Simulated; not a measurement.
# K2YCu3O7, r2SCAN: a self-consistent calculation at fixed positions

Program: an electronic-structure code (development build), plane waves with its own PAW datasets. The cell is a known structure type with other elements put in, at an estimated volume. It was generated, and needn't be a real material.

## Input

Lengths are in Å, energies in eV and positions fractional. Keys for the starting density, mixing and convergence are left out.

```yaml
crystal:
  lattice:
    - [3.86532625, 0.0, 0.0]
    - [0.0, 3.93332689, 0.0]
    - [0.0, 0.0, 11.79582679]
  atoms:
    - { symbol: K, position: [0.5, 0.5, 0.1827] }
    - { symbol: K, position: [0.5, 0.5, 0.8173] }
    - { symbol: "Y", position: [0.5, 0.5, 0.5] }
    - { symbol: Cu, position: [0.0, 0.0, 0.0] }
    - { symbol: Cu, position: [0.0, 0.0, 0.3545] }
    - { symbol: Cu, position: [0.0, 0.0, 0.6455] }
    - { symbol: O, position: [0.0, 0.0, 0.1588] }
    - { symbol: O, position: [0.0, 0.0, 0.8412] }
    - { symbol: O, position: [0.5, 0.0, 0.3775] }
    - { symbol: O, position: [0.5, 0.0, 0.6225] }
    - { symbol: O, position: [0.0, 0.5, 0.377] }
    - { symbol: O, position: [0.0, 0.5, 0.623] }
    - { symbol: O, position: [0.0, 0.5, 0.0] }
kpoints:
  mp_grid: { grid: [5, 5, 2], shift: [0.5, 0.0, 0.0] }
magnetization:
  spin_polarized: false
scf:
  occupations: { method: fermi_dirac, width: 0.1056 }
  lower_state_search: "off"
hamiltonian:
  pseudopotentials: { kind: paw }
  xc: r2scan
basis:
  ecutwfc: 500
```

## Result

- Free energy: -30817.9545 eV per cell, -2370.6119 eV per atom (its zero depends on the PAW datasets)
- Energy extrapolated to zero smearing: -30817.7777 eV per cell
- Valence electrons: 128
- k-points at the start of the run: 18
- Spin: not polarised

Electrons near each atom are the smooth valence density's integral over a sphere (radii in Å: K 1.40, Y 1.40, Cu 1.40, O 0.95). The spheres may overlap, only waves up to 11 Å⁻¹ are summed, and the values aren't ionic charges.

| Atom | Electrons |
|---|---|
| K 1 | 7.87 |
| K 2 | 7.87 |
| Y 3 | 8.83 |
| Cu 4 | 19.07 |
| Cu 5 | 18.88 |
| Cu 6 | 18.88 |
| O 7 | 5.50 |
| O 8 | 5.50 |
| O 9 | 5.68 |
| O 10 | 5.68 |
| O 11 | 5.67 |
| O 12 | 5.67 |
| O 13 | 5.50 |

Long-wave Fourier components of the smooth valence density, as its integral over the cell times exp(-iG·r), in electrons:

| h k l | d, Å | Re | Im |
|---|---|---|---|
| 0 0 1 | 11.796 | -12.0 | 0.00 |
| 0 0 2 | 5.898 | 8.72 | 0.00 |
| 0 1 0 | 3.933 | 33.5 | 0.00 |
| 0 0 3 | 3.932 | 35.3 | 0.00 |
| 1 0 0 | 3.865 | 43.7 | 0.00 |
| 0 1 1 | 3.731 | -1.53 | 0.00 |
| 0 1 -1 | 3.731 | -1.53 | 0.00 |
| 1 0 1 | 3.673 | 8.52 | 0.00 |
| 1 0 -1 | 3.673 | 8.52 | 0.00 |
| 0 1 2 | 3.272 | 0.22 | 0.00 |
| 0 1 -2 | 3.272 | 0.22 | 0.00 |
| 1 0 2 | 3.233 | 9.51 | 0.00 |
| 1 0 -2 | 3.233 | 9.51 | 0.00 |
| 0 0 4 | 2.949 | -26.0 | 0.00 |

This state isn't known to be the ground state.
